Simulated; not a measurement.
# ThSb, r2SCAN: a self-consistent calculation at fixed positions

Program: an electronic-structure code (development build), plane waves with its own PAW datasets. The cell is a known structure type with other elements put in, at an estimated volume. It was generated, and needn't be a real material.

## Input

Lengths are in Å, energies in eV and positions fractional. Keys for the starting density, mixing and convergence are left out.

```yaml
crystal:
  lattice:
    - [0.0, 3.098239, 3.098239]
    - [3.098239, 0.0, 3.098239]
    - [3.098239, 3.098239, 0.0]
  atoms:
    - { symbol: Th, position: [0.0, 0.0, 0.0] }
    - { symbol: Sb, position: [0.5, 0.5, 0.5] }
kpoints:
  mp_grid: { grid: [5, 5, 5], shift: [0.0, 0.0, 0.0] }
magnetization:
  spin_polarized: false
scf:
  occupations: { method: fermi_dirac, width: 0.0108 }
  lower_state_search: "off"
hamiltonian:
  pseudopotentials: { kind: paw }
  xc: r2scan
basis:
  ecutwfc: 500
```

## Result

- Free energy: -19745.7655 eV per cell, -9872.8827 eV per atom (its zero depends on the PAW datasets)
- Energy extrapolated to zero smearing: -19745.7646 eV per cell
- Valence electrons: 27
- k-points at the start of the run: 10
- Spin: not polarised

Electrons near each atom are the smooth valence density's integral over a sphere (radii in Å: Th 1.40, Sb 1.40). The spheres may overlap, only waves up to 11 Å⁻¹ are summed, and the values aren't ionic charges.

| Atom | Electrons |
|---|---|
| Th 1 | 8.55 |
| Sb 2 | 13.48 |

Long-wave Fourier components of the smooth valence density, as its integral over the cell times exp(-iG·r), in electrons:

| h k l | d, Å | Re | Im |
|---|---|---|---|
| 0 0 1 | 3.578 | -5.08 | 0.00 |
| 0 1 0 | 3.578 | -5.08 | 0.00 |
| 1 0 0 | 3.578 | -5.08 | 0.00 |
| 1 1 1 | 3.578 | -5.08 | 0.00 |
| 0 1 1 | 3.098 | 13.2 | 0.00 |
| 1 0 1 | 3.098 | 13.2 | 0.00 |
| 1 1 0 | 3.098 | 13.2 | 0.00 |
| 0 1 -1 | 2.191 | 8.06 | 0.00 |
| 1 0 -1 | 2.191 | 8.06 | 0.00 |
| 1 1 2 | 2.191 | 8.06 | 0.00 |
| 1 2 1 | 2.191 | 8.06 | 0.00 |
| 1 -1 0 | 2.191 | 8.06 | 0.00 |
| 2 1 1 | 2.191 | 8.06 | 0.00 |
| 0 1 2 | 1.868 | -4.58 | 0.00 |

This state isn't known to be the ground state.
